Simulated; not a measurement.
# H16Pt4Na8, PBEsol: a self-consistent calculation at fixed positions

Program: an electronic-structure code (development build), plane waves with its own PAW datasets. The cell is strained, with displaced atoms. It was generated, and needn't be a real material.

## Input

Lengths are in Å, energies in eV and positions fractional. Keys for the starting density, mixing and convergence are left out.

```yaml
crystal:
  lattice:
    - [-7.727363, 2.626288, 3.294089]
    - [5.230632, 0.277733, 6.556741]
    - [0.062501, 5.224845, 0.166805]
  atoms:
    - { symbol: H, position: [0.387868, 0.793874, 0.021486] }
    - { symbol: H, position: [0.412187, 0.307021, 0.508951] }
    - { symbol: H, position: [0.879676, 0.042131, 0.271975] }
    - { symbol: H, position: [0.89235, 0.546416, 0.781343] }
    - { symbol: H, position: [0.118319, 0.43936, 0.6437] }
    - { symbol: H, position: [0.098025, 0.955039, 0.148881] }
    - { symbol: H, position: [0.601504, 0.681566, 0.915688] }
    - { symbol: H, position: [0.603152, 0.197486, 0.433968] }
    - { symbol: H, position: [0.097532, 0.441374, 0.234964] }
    - { symbol: H, position: [0.100914, 0.957436, 0.702435] }
    - { symbol: H, position: [0.609594, 0.702549, 0.475264] }
    - { symbol: H, position: [0.596942, 0.195851, 0.001156] }
    - { symbol: H, position: [0.403502, 0.805456, 0.6083] }
    - { symbol: H, position: [0.370743, 0.277346, 0.117481] }
    - { symbol: H, position: [0.896344, 0.046859, 0.830853] }
    - { symbol: H, position: [0.890602, 0.55783, 0.352355] }
    - { symbol: Pt, position: [0.999291, 0.990687, 0.981329] }
    - { symbol: Pt, position: [0.00154, 0.507495, 0.521195] }
    - { symbol: Pt, position: [0.495053, 0.746292, 0.758559] }
    - { symbol: Pt, position: [0.490915, 0.239179, 0.245134] }
    - { symbol: Na, position: [0.120353, 0.178928, 0.408] }
    - { symbol: Na, position: [0.124978, 0.673105, 0.940741] }
    - { symbol: Na, position: [0.613278, 0.942741, 0.208396] }
    - { symbol: Na, position: [0.615897, 0.440559, 0.68564] }
    - { symbol: Na, position: [0.353055, 0.531906, 0.291097] }
    - { symbol: Na, position: [0.383762, 0.059878, 0.793751] }
    - { symbol: Na, position: [0.862759, 0.299475, 0.061752] }
    - { symbol: Na, position: [0.874757, 0.828933, 0.559945] }
kpoints:
  mp_grid: { grid: [3, 3, 4], shift: [0.5, 0.5, 0.5] }
magnetization:
  spin_polarized: false
scf:
  occupations: { method: fermi_dirac }
  lower_state_search: "off"
hamiltonian:
  pseudopotentials: { kind: paw }
  xc: pbesol
basis:
  ecutwfc: 420
```

## Result

- Free energy: -61599.8078 eV per cell, -2199.9931 eV per atom (its zero depends on the PAW datasets)
- Energy extrapolated to zero smearing: -61599.8078 eV per cell
- Valence electrons: 160
- k-points at the start of the run: 18
- Spin: not polarised

Electrons near each atom are the smooth valence density's integral over a sphere (radii in Å: H 0.66, Pt 1.40, Na 1.40). The spheres may overlap, only waves up to 11 Å⁻¹ are summed, and the values aren't ionic charges.

| Atom | Electrons |
|---|---|
| H 1 | 0.76 |
| H 2 | 0.76 |
| H 3 | 0.68 |
| H 4 | 0.79 |
| H 5 | 0.76 |
| H 6 | 0.84 |
| H 7 | 0.74 |
| H 8 | 0.70 |
| H 9 | 0.69 |
| H 10 | 0.76 |
| H 11 | 0.70 |
| H 12 | 0.85 |
| H 13 | 0.89 |
| H 14 | 0.82 |
| H 15 | 0.81 |
| H 16 | 0.72 |
| Pt 17 | 17.70 |
| Pt 18 | 17.58 |
| Pt 19 | 17.73 |
| Pt 20 | 17.76 |
| Na 21 | 8.32 |
| Na 22 | 8.32 |
| Na 23 | 8.32 |
| Na 24 | 8.30 |
| Na 25 | 8.35 |
| Na 26 | 8.33 |
| Na 27 | 8.29 |
| Na 28 | 8.33 |

Long-wave Fourier components of the smooth valence density, as its integral over the cell times exp(-iG·r), in electrons:

| h k l | d, Å | Re | Im |
|---|---|---|---|
| 1 0 0 | 8.066 | -0.54 | -2.11 |
| 0 1 0 | 8.044 | 1.65 | -0.53 |
| 1 -1 0 | 6.703 | -0.21 | -0.17 |
| 1 1 0 | 5.039 | -0.96 | 4.92 |
| 1 0 1 | 4.995 | -2.80 | 1.24 |
| 0 0 1 | 4.931 | 0.77 | 1.70 |
| 0 1 1 | 4.517 | -5.73 | -1.34 |
| 1 -1 1 | 4.282 | -0.21 | -0.04 |
| 1 1 1 | 4.206 | 60.2 | 2.64 |
| 2 -1 0 | 4.089 | 2.20 | 0.43 |
| 1 -2 0 | 4.081 | 56.4 | -1.56 |
| 2 0 0 | 4.033 | 57.1 | 1.99 |
| 0 2 0 | 4.022 | 4.32 | -1.82 |
| 0 1 -1 | 3.948 | 55.2 | 2.06 |

This state isn't known to be the ground state.
